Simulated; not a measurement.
# Bi4Ce2Ni2, a composed functional: a self-consistent calculation at fixed positions

Program: an electronic-structure code (development build), plane waves with its own PAW datasets. The cell is a known structure type with other elements put in, at an estimated volume. It was generated, and needn't be a real material.

## Input

Lengths are in Å, energies in eV and positions fractional. Keys for the starting density, mixing and convergence are left out.

```yaml
crystal:
  lattice:
    - [4.49186252, 0.0, 0.0]
    - [0.0, 4.49186252, 0.0]
    - [0.0, 0.0, 9.64500803]
  atoms:
    - { symbol: Bi, position: [0.25, 0.25, 0.8189] }
    - { symbol: Bi, position: [0.75, 0.75, 0.1811] }
    - { symbol: Ce, position: [0.75, 0.75, 0.7615] }
    - { symbol: Ce, position: [0.25, 0.25, 0.2385] }
    - { symbol: Bi, position: [0.75, 0.25, 0.5] }
    - { symbol: Bi, position: [0.25, 0.75, 0.5] }
    - { symbol: Ni, position: [0.75, 0.25, 0.0] }
    - { symbol: Ni, position: [0.25, 0.75, 0.0] }
kpoints:
  mp_grid: { grid: [4, 4, 2], shift: [0.0, 0.0, 0.0] }
magnetization:
  spin_polarized: false
scf:
  occupations: { method: fermi_dirac }
  lower_state_search: "off"
hamiltonian:
  pseudopotentials: { kind: paw }
  xc: { exchange: rpbe, correlation: lda }
basis:
  ecutwfc: 420
```

## Result

- Free energy: -75096.8766 eV per cell, -9387.1096 eV per atom (its zero depends on the PAW datasets)
- Energy extrapolated to zero smearing: -75096.6583 eV per cell
- Valence electrons: 120
- k-points at the start of the run: 12
- Spin: not polarised

Electrons near each atom are the smooth valence density's integral over a sphere (radii in Å: Bi 1.40, Ce 1.40, Ni 1.38). The spheres may overlap, only waves up to 11 Å⁻¹ are summed, and the values aren't ionic charges.

| Atom | Electrons |
|---|---|
| Bi 1 | 13.02 |
| Bi 2 | 13.02 |
| Ce 3 | 9.43 |
| Ce 4 | 9.43 |
| Bi 5 | 13.01 |
| Bi 6 | 13.01 |
| Ni 7 | 17.42 |
| Ni 8 | 17.42 |

Long-wave Fourier components of the smooth valence density, as its integral over the cell times exp(-iG·r), in electrons:

| h k l | d, Å | Re | Im |
|---|---|---|---|
| 0 0 1 | 9.645 | 20.3 | 0.00 |
| 0 0 2 | 4.822 | 24.3 | 0.00 |
| 0 1 1 | 4.072 | 5.06 | 0.00 |
| 0 1 -1 | 4.072 | -5.06 | 0.00 |
| 1 0 1 | 4.072 | 5.06 | 0.00 |
| 1 0 -1 | 4.072 | -5.06 | 0.00 |
| 0 1 2 | 3.287 | 11.8 | 0.00 |
| 0 1 -2 | 3.287 | -11.8 | 0.00 |
| 1 0 2 | 3.287 | 11.8 | 0.00 |
| 1 0 -2 | 3.287 | -11.8 | 0.00 |
| 0 0 3 | 3.215 | -7.43 | 0.00 |
| 1 1 0 | 3.176 | 18.2 | 0.00 |
| 1 -1 0 | 3.176 | -18.2 | 0.00 |
| 1 1 1 | 3.017 | 4.10 | 0.00 |

This state isn't known to be the ground state.
